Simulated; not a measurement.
# Ni2N4, PBE0: a self-consistent calculation at fixed positions

Program: an electronic-structure code (development build), plane waves with its own PAW datasets. The cell is a known structure type with other elements put in, at an estimated volume. It was generated, and needn't be a real material.

## Input

Lengths are in Å, energies in eV and positions fractional. Keys for the starting density, mixing and convergence are left out.

```yaml
crystal:
  lattice:
    - [4.51214481, 0.0, 0.0]
    - [0.0, 4.51214481, 0.0]
    - [0.0, 0.0, 3.18113622]
  atoms:
    - { symbol: Ni, position: [0.0, 0.0, 0.0], spin: 2.0 }
    - { symbol: Ni, position: [0.5, 0.5, 0.5], spin: 2.0 }
    - { symbol: "N", position: [0.301, 0.301, 0.0] }
    - { symbol: "N", position: [0.199, 0.801, 0.5] }
    - { symbol: "N", position: [0.699, 0.699, 0.0] }
    - { symbol: "N", position: [0.801, 0.199, 0.5] }
kpoints:
  mp_grid: { grid: [4, 4, 6], shift: [0, 0, 0] }
magnetization:
  spin_polarized: true
scf:
  occupations: { method: fermi_dirac }
hamiltonian:
  pseudopotentials: { kind: paw }
  xc: pbe0
basis:
  ecutwfc: 420
```

## Result

- Free energy: -13201.1258 eV per cell, -2200.1876 eV per atom (its zero depends on the PAW datasets)
- Energy extrapolated to zero smearing: -13201.1212 eV per cell
- Valence electrons: 56
- k-points at the start of the run: 24
- Spin: collinear
- Total spin moment of the cell: about 4.0 μB

Electrons near each atom are the smooth valence density's integral over a sphere (radii in Å: Ni 1.38, N 1.02). The spheres may overlap, only waves up to 11 Å⁻¹ are summed, and the values aren't ionic charges. The spin moments are the program's own, from other spheres that don't overlap.

| Atom | Electrons | Spin moment, μB |
|---|---|---|
| Ni 1 | 18.26 | -0.64 |
| Ni 2 | 18.26 | -0.64 |
| N 3 | 4.53 | 1.04 |
| N 4 | 4.53 | 1.04 |
| N 5 | 4.53 | 1.04 |
| N 6 | 4.53 | 1.04 |

Long-wave Fourier components of the smooth valence density, as its integral over the cell times exp(-iG·r), in electrons:

| h k l | d, Å | Re | Im |
|---|---|---|---|
| 1 1 0 | 3.191 | 29.0 | 0.00 |
| 1 -1 0 | 3.191 | 29.0 | 0.00 |
| 0 1 1 | 2.600 | 21.3 | 0.00 |
| 0 1 -1 | 2.600 | 21.3 | 0.00 |
| 1 0 1 | 2.600 | 21.3 | 0.00 |
| 1 0 -1 | 2.600 | 21.3 | 0.00 |
| 0 2 0 | 2.256 | 15.1 | 0.00 |
| 2 0 0 | 2.256 | 15.1 | 0.00 |
| 1 1 1 | 2.253 | -8.59 | 0.00 |
| 1 1 -1 | 2.253 | -8.59 | 0.00 |
| 1 -1 1 | 2.253 | 8.59 | 0.00 |
| 1 -1 -1 | 2.253 | 8.59 | 0.00 |
| 1 2 0 | 2.018 | 4.54 | 0.00 |
| 1 -2 0 | 2.018 | -4.54 | 0.00 |

This state isn't known to be the ground state.
